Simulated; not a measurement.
# Np2O4, r2SCAN: a self-consistent calculation at fixed positions

Program: an electronic-structure code (development build), plane waves with its own PAW datasets. The cell is a known structure type with other elements put in, at an estimated volume. It was generated, and needn't be a real material.

## Input

Lengths are in Å, energies in eV and positions fractional. Keys for the starting density, mixing and convergence are left out.

```yaml
crystal:
  lattice:
    - [2.72268923, 2.72268923, 0.0]
    - [-2.72268923, 2.72268923, 0.0]
    - [0.0, 0.0, 5.44537846]
  atoms:
    - { symbol: Np, position: [0.0, 0.0, 0.0], spin: 3.0 }
    - { symbol: Np, position: [0.5, 0.5, 0.5], spin: 3.0 }
    - { symbol: O, position: [0.5, 0.0, 0.25] }
    - { symbol: O, position: [0.0, 0.5, 0.75] }
    - { symbol: O, position: [0.5, 0.0, 0.75] }
    - { symbol: O, position: [0.0, 0.5, 0.25] }
kpoints:
  mp_grid: { grid: [5, 5, 4], shift: [0.0, 0.0, 0.5] }
magnetization:
  spin_polarized: true
scf:
  occupations: { method: fermi_dirac, width: 0.0109 }
hamiltonian:
  pseudopotentials: { kind: paw }
  xc: r2scan
basis:
  ecutwfc: 500
```

## Result

- Free energy: -31430.1867 eV per cell, -5238.3644 eV per atom (its zero depends on the PAW datasets)
- Energy extrapolated to zero smearing: -31430.1867 eV per cell
- Valence electrons: 54
- k-points at the start of the run: 50 (the crystal's symmetry wasn't imposed)
- Spin: collinear
- Total spin moment of the cell: about 6.0 μB

Electrons near each atom are the smooth valence density's integral over a sphere (radii in Å: Np 1.40, O 0.95). The spheres may overlap, only waves up to 11 Å⁻¹ are summed, and the values aren't ionic charges. The spin moments are the program's own, from other spheres that don't overlap.

| Atom | Electrons | Spin moment, μB |
|---|---|---|
| Np 1 | 12.05 | 2.69 |
| Np 2 | 12.05 | 2.69 |
| O 3 | 5.76 | -0.02 |
| O 4 | 5.76 | -0.02 |
| O 5 | 5.76 | -0.02 |
| O 6 | 5.76 | -0.02 |

Long-wave Fourier components of the smooth valence density, as the integral over the cell of the density times exp(-iG·r), in electrons:

| h k l | d, Å | Re | Im |
|---|---|---|---|
| 0 1 1 | 3.144 | 13.9 | 0.00 |
| 0 1 -1 | 3.144 | 13.9 | 0.00 |
| 1 0 1 | 3.144 | 13.9 | 0.00 |
| 1 0 -1 | 3.144 | 13.9 | 0.00 |
| 0 0 2 | 2.723 | -5.86 | 0.00 |
| 1 1 0 | 2.723 | -5.86 | 0.00 |
| 1 -1 0 | 2.723 | -5.86 | 0.00 |
| 0 2 0 | 1.925 | 16.7 | 0.00 |
| 1 1 2 | 1.925 | 16.7 | 0.00 |
| 1 1 -2 | 1.925 | 16.7 | 0.00 |
| 1 -1 2 | 1.925 | 16.7 | 0.00 |
| 1 -1 -2 | 1.925 | 16.7 | 0.00 |
| 2 0 0 | 1.925 | 16.7 | 0.00 |
| 0 1 3 | 1.642 | 2.78 | 0.00 |

This state isn't known to be the ground state. An open f shell has many self-consistent states, and a run often ends in a higher one.
